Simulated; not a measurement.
# RuAl, LDA: a self-consistent calculation at fixed positions

Program: an electronic-structure code (development build), plane waves with its own PAW datasets. The cell matches entry 1527371 of the Crystallography Open Database, at 0.996 times its volume per atom.

## Input

Lengths are in Å, energies in eV and positions fractional. Keys for the starting density, mixing and convergence are left out.

```yaml
crystal:
  lattice:
    - [2.98727532, 0.0, 0.0]
    - [0.0, 2.98727532, 0.0]
    - [0.0, 0.0, 2.98727532]
  atoms:
    - { symbol: Ru, position: [0.5, 0.5, 0.5] }
    - { symbol: Al, position: [0.0, 0.0, 0.0] }
kpoints:
  mp_grid: { grid: [6, 6, 6], shift: [0.0, 0.0, 0.0] }
magnetization:
  spin_polarized: false
scf:
  occupations: { method: gaussian, width: 0.1009 }
  lower_state_search: "off"
hamiltonian:
  pseudopotentials: { kind: paw }
  xc: lda
basis:
  ecutwfc: 420
```

## Result

- Free energy: -6272.4484 eV per cell, -3136.2242 eV per atom (its zero depends on the PAW datasets)
- Energy extrapolated to zero smearing: -6272.4421 eV per cell
- Valence electrons: 19
- k-points at the start of the run: 20
- Spin: not polarised

Electrons near each atom are the smooth valence density's integral over a sphere (radii in Å: Ru 1.40, Al 1.40). The spheres may overlap, only waves up to 11 Å⁻¹ are summed, and the values aren't ionic charges.

| Atom | Electrons |
|---|---|
| Ru 1 | 15.41 |
| Al 2 | 2.68 |

Long-wave Fourier components of the smooth valence density, as its integral over the cell times exp(-iG·r), in electrons:

| h k l | d, Å | Re | Im |
|---|---|---|---|
| 0 0 1 | 2.987 | -9.12 | 0.00 |
| 0 1 0 | 2.987 | -9.12 | 0.00 |
| 1 0 0 | 2.987 | -9.12 | 0.00 |
| 0 1 1 | 2.112 | 6.19 | 0.00 |
| 0 1 -1 | 2.112 | 6.19 | 0.00 |
| 1 0 1 | 2.112 | 6.19 | 0.00 |
| 1 0 -1 | 2.112 | 6.19 | 0.00 |
| 1 1 0 | 2.112 | 6.19 | 0.00 |
| 1 -1 0 | 2.112 | 6.19 | 0.00 |
| 1 1 1 | 1.725 | -4.51 | 0.00 |
| 1 1 -1 | 1.725 | -4.51 | 0.00 |
| 1 -1 1 | 1.725 | -4.51 | 0.00 |
| 1 -1 -1 | 1.725 | -4.51 | 0.00 |
| 0 0 2 | 1.494 | 2.91 | 0.00 |

This state isn't known to be the ground state.
